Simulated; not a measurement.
# Cr4S4, r2SCAN: a self-consistent calculation at fixed positions

Program: an electronic-structure code (development build), plane waves with its own PAW datasets. The cell is a known structure type with other elements put in, at an estimated volume. It was generated, and needn't be a real material.

## Input

Lengths are in Å, energies in eV and positions fractional. Keys for the starting density, mixing and convergence are left out.

```yaml
crystal:
  lattice:
    - [5.597694, 0.0, 0.0]
    - [0.0, 5.204874, 0.0]
    - [0.0, 0.0, 3.312192]
  atoms:
    - { symbol: Cr, position: [0.189, 0.002, 0.25] }
    - { symbol: Cr, position: [0.811, 0.998, 0.75] }
    - { symbol: Cr, position: [0.689, 0.498, 0.75] }
    - { symbol: Cr, position: [0.311, 0.502, 0.25] }
    - { symbol: S, position: [0.572, 0.231, 0.25] }
    - { symbol: S, position: [0.428, 0.769, 0.75] }
    - { symbol: S, position: [0.072, 0.269, 0.75] }
    - { symbol: S, position: [0.928, 0.731, 0.25] }
kpoints:
  mp_grid: { grid: [3, 4, 5], shift: [0.5, 0.0, 0.0] }
magnetization:
  spin_polarized: false
scf:
  occupations: { method: cold, width: 0.0396 }
  lower_state_search: "off"
hamiltonian:
  pseudopotentials: { kind: paw }
  xc: r2scan
basis:
  ecutwfc: 500
```

## Result

- Free energy: -17155.7340 eV per cell, -2144.4667 eV per atom (its zero depends on the PAW datasets)
- Energy extrapolated to zero smearing: -17155.7339 eV per cell
- Valence electrons: 80
- k-points at the start of the run: 18
- Spin: not polarised

Electrons near each atom are the smooth valence density's integral over a sphere (radii in Å: Cr 1.40, S 1.32). The spheres may overlap, only waves up to 11 Å⁻¹ are summed, and the values aren't ionic charges.

| Atom | Electrons |
|---|---|
| Cr 1 | 14.34 |
| Cr 2 | 14.34 |
| Cr 3 | 14.34 |
| Cr 4 | 14.34 |
| S 5 | 6.02 |
| S 6 | 6.02 |
| S 7 | 6.02 |
| S 8 | 6.02 |

Long-wave Fourier components of the smooth valence density, as the integral over the cell of the density times exp(-iG·r), in electrons:

| h k l | d, Å | Re | Im |
|---|---|---|---|
| 1 1 0 | 3.812 | 14.7 | 0.00 |
| 1 -1 0 | 3.812 | 14.7 | 0.00 |
| 1 0 1 | 2.851 | -29.7 | 0.00 |
| 1 0 -1 | 2.851 | 29.7 | 0.00 |
| 2 0 0 | 2.799 | -20.0 | 0.00 |
| 0 2 0 | 2.602 | 26.3 | 0.00 |
| 1 1 1 | 2.500 | 6.31 | 0.00 |
| 1 1 -1 | 2.500 | -6.31 | 0.00 |
| 1 -1 1 | 2.500 | -6.31 | 0.00 |
| 1 -1 -1 | 2.500 | 6.31 | 0.00 |
| 2 1 0 | 2.465 | -5.61 | 0.00 |
| 2 -1 0 | 2.465 | 5.61 | 0.00 |
| 1 2 0 | 2.360 | -0.16 | 0.00 |
| 1 -2 0 | 2.360 | 0.16 | 0.00 |

This state isn't known to be the ground state. Spin polarisation was switched off, and a magnetic state may lie much lower.
